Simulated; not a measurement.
# Lu2Bi4O8Br2, r2SCAN: a self-consistent calculation at fixed positions

Program: an electronic-structure code (development build), plane waves with its own PAW datasets. The cell is a slab in vacuum. It was generated, and needn't be a real material.

## Input

Lengths are in Å, energies in eV and positions fractional. Keys for the starting density, mixing and convergence are left out.

```yaml
crystal:
  lattice:
    - [3.868584, 0.0, 0.0]
    - [-0.024872, 9.268455, 0.0]
    - [0.0, 0.0, 22.98777632]
  atoms:
    - { symbol: Lu, position: [0.97663, 0.014419, 0.46939625] }
    - { symbol: Lu, position: [0.044368, 0.005565, 0.63023827] }
    - { symbol: Bi, position: [0.493001, 0.709879, 0.36976173] }
    - { symbol: Bi, position: [0.451205, 0.742498, 0.55406796] }
    - { symbol: Bi, position: [0.462215, 0.272046, 0.38284147] }
    - { symbol: Bi, position: [0.507552, 0.290163, 0.53882148] }
    - { symbol: O, position: [0.086393, 0.849556, 0.37234147] }
    - { symbol: O, position: [0.032225, 0.864504, 0.54838771] }
    - { symbol: O, position: [0.509534, 0.852532, 0.45784435] }
    - { symbol: O, position: [0.491497, 0.828376, 0.62900962] }
    - { symbol: O, position: [0.98154, 0.139385, 0.37215782] }
    - { symbol: O, position: [0.017529, 0.137902, 0.55107781] }
    - { symbol: O, position: [0.579818, 0.130609, 0.45485506] }
    - { symbol: O, position: [0.419718, 0.147986, 0.61896658] }
    - { symbol: Br, position: [0.967338, 0.471578, 0.44565182] }
    - { symbol: Br, position: [0.033775, 0.498137, 0.62569011] }
kpoints:
  mp_grid: { grid: [5, 2, 1], shift: [0.0, 0.5, 0.0] }
magnetization:
  spin_polarized: false
scf:
  occupations: { method: fermi_dirac }
  lower_state_search: "off"
hamiltonian:
  pseudopotentials: { kind: paw }
  xc: r2scan
efield:
  axis: 3
  dipole_correction: true
basis:
  ecutwfc: 500
```

## Result

- Free energy: -89268.9283 eV per cell, -5579.3080 eV per atom (its zero depends on the PAW datasets)
- Energy extrapolated to zero smearing: -89268.9167 eV per cell
- Valence electrons: 172
- k-points at the start of the run: 5
- Spin: not polarised

Electrons near each atom are the smooth valence density's integral over a sphere (radii in Å: Lu 1.40, Bi 1.40, O 0.95, Br 1.40). The spheres may overlap, only waves up to 11 Å⁻¹ are summed, and the values aren't ionic charges.

| Atom | Electrons |
|---|---|
| Lu 1 | 23.19 |
| Lu 2 | 23.03 |
| Bi 3 | 12.66 |
| Bi 4 | 13.13 |
| Bi 5 | 12.68 |
| Bi 6 | 12.53 |
| O 7 | 5.55 |
| O 8 | 5.81 |
| O 9 | 5.58 |
| O 10 | 5.75 |
| O 11 | 5.57 |
| O 12 | 5.70 |
| O 13 | 5.80 |
| O 14 | 5.69 |
| Br 15 | 6.11 |
| Br 16 | 6.01 |

Long-wave Fourier components of the smooth valence density, as its integral over the cell times exp(-iG·r), in electrons:

| h k l | d, Å | Re | Im |
|---|---|---|---|
| 0 0 1 | 22.988 | -142 | 4.05 |
| 0 0 2 | 11.494 | 69.3 | -5.66 |
| 0 1 0 | 9.268 | 53.9 | -2.90 |
| 0 1 1 | 8.596 | -46.4 | 16.0 |
| 0 1 -1 | 8.596 | -43.9 | -8.13 |
| 0 0 3 | 7.663 | 3.11 | 3.71 |
| 0 1 2 | 7.215 | 27.4 | -20.3 |
| 0 1 -2 | 7.215 | 21.2 | 8.64 |
| 0 1 3 | 5.906 | -8.67 | 10.4 |
| 0 1 -3 | 5.906 | 1.92 | 2.20 |
| 0 0 4 | 5.747 | -39.1 | 0.86 |
| 0 1 4 | 4.884 | 0.08 | 9.63 |
| 0 1 -4 | 4.884 | -12.6 | -18.0 |
| 0 2 0 | 4.634 | -0.82 | -2.45 |

This state isn't known to be the ground state.
